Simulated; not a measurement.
# Y2F2In2, PBE with spin-orbit coupling: a self-consistent calculation at fixed positions

Program: an electronic-structure code (development build), plane waves with its own PAW datasets. The cell is a known structure type with other elements put in, at an estimated volume. It was generated, and needn't be a real material.

## Input

Lengths are in Å, energies in eV and positions fractional. Keys for the starting density, mixing and convergence are left out.

```yaml
crystal:
  lattice:
    - [4.223808, 0.0, 0.0]
    - [-2.111904, 3.657927, 0.0]
    - [-2.111904, 1.219309, 7.004457]
  atoms:
    - { symbol: "Y", position: [0.2412, 0.7588, 0.7236] }
    - { symbol: "Y", position: [0.7588, 0.2412, 0.2764] }
    - { symbol: F, position: [0.372, 0.628, 0.116] }
    - { symbol: F, position: [0.628, 0.372, 0.884] }
    - { symbol: In, position: [0.117, 0.883, 0.351] }
    - { symbol: In, position: [0.883, 0.117, 0.649] }
kpoints:
  mp_grid: { grid: [5, 5, 3], shift: [0.5, 0.5, 0.5] }
magnetization:
  noncollinear: true
  spin_orbit: true
scf:
  occupations: { method: fermi_dirac }
hamiltonian:
  pseudopotentials: { kind: paw_fr }
  xc: pbe
basis:
  ecutwfc: 420
```

## Result

- Free energy: -20509.5422 eV per cell, -3418.2570 eV per atom (its zero depends on the PAW datasets)
- Energy extrapolated to zero smearing: -20509.5009 eV per cell
- Valence electrons: 62
- k-points at the start of the run: 24
- Spin: spinor wavefunctions, with every site's spin moment under 0.01 μB

Electrons near each atom are the smooth valence density's integral over a sphere (radii in Å: Y 1.40, F 0.96, In 1.40). The spheres may overlap, only waves up to 11 Å⁻¹ are summed, and the values aren't ionic charges.

| Atom | Electrons |
|---|---|
| Y 1 | 9.36 |
| Y 2 | 9.36 |
| F 3 | 6.65 |
| F 4 | 6.65 |
| In 5 | 12.13 |
| In 6 | 12.13 |

Long-wave Fourier components of the smooth valence density, as its integral over the cell times exp(-iG·r), in electrons:

| h k l | d, Å | Re | Im |
|---|---|---|---|
| 0 0 1 | 7.005 | -6.87 | 0.00 |
| 1 0 0 | 3.604 | 5.52 | 0.00 |
| 1 -1 -1 | 3.604 | 5.52 | 0.00 |
| 0 1 0 | 3.604 | 5.52 | 0.00 |
| 0 0 2 | 3.502 | -15.2 | 0.00 |
| 0 1 1 | 3.454 | -10.8 | 0.00 |
| 1 0 -1 | 3.454 | -10.8 | 0.00 |
| 1 -1 0 | 3.454 | -10.8 | 0.00 |
| 0 1 -1 | 3.002 | -15.4 | 0.00 |
| 1 0 1 | 3.002 | -15.4 | 0.00 |
| 1 -1 -2 | 3.002 | -15.5 | 0.00 |
| 0 1 2 | 2.759 | -2.71 | 0.00 |
| 1 0 -2 | 2.759 | -2.71 | 0.00 |
| 1 -1 1 | 2.759 | -2.70 | 0.00 |

This state isn't known to be the ground state.
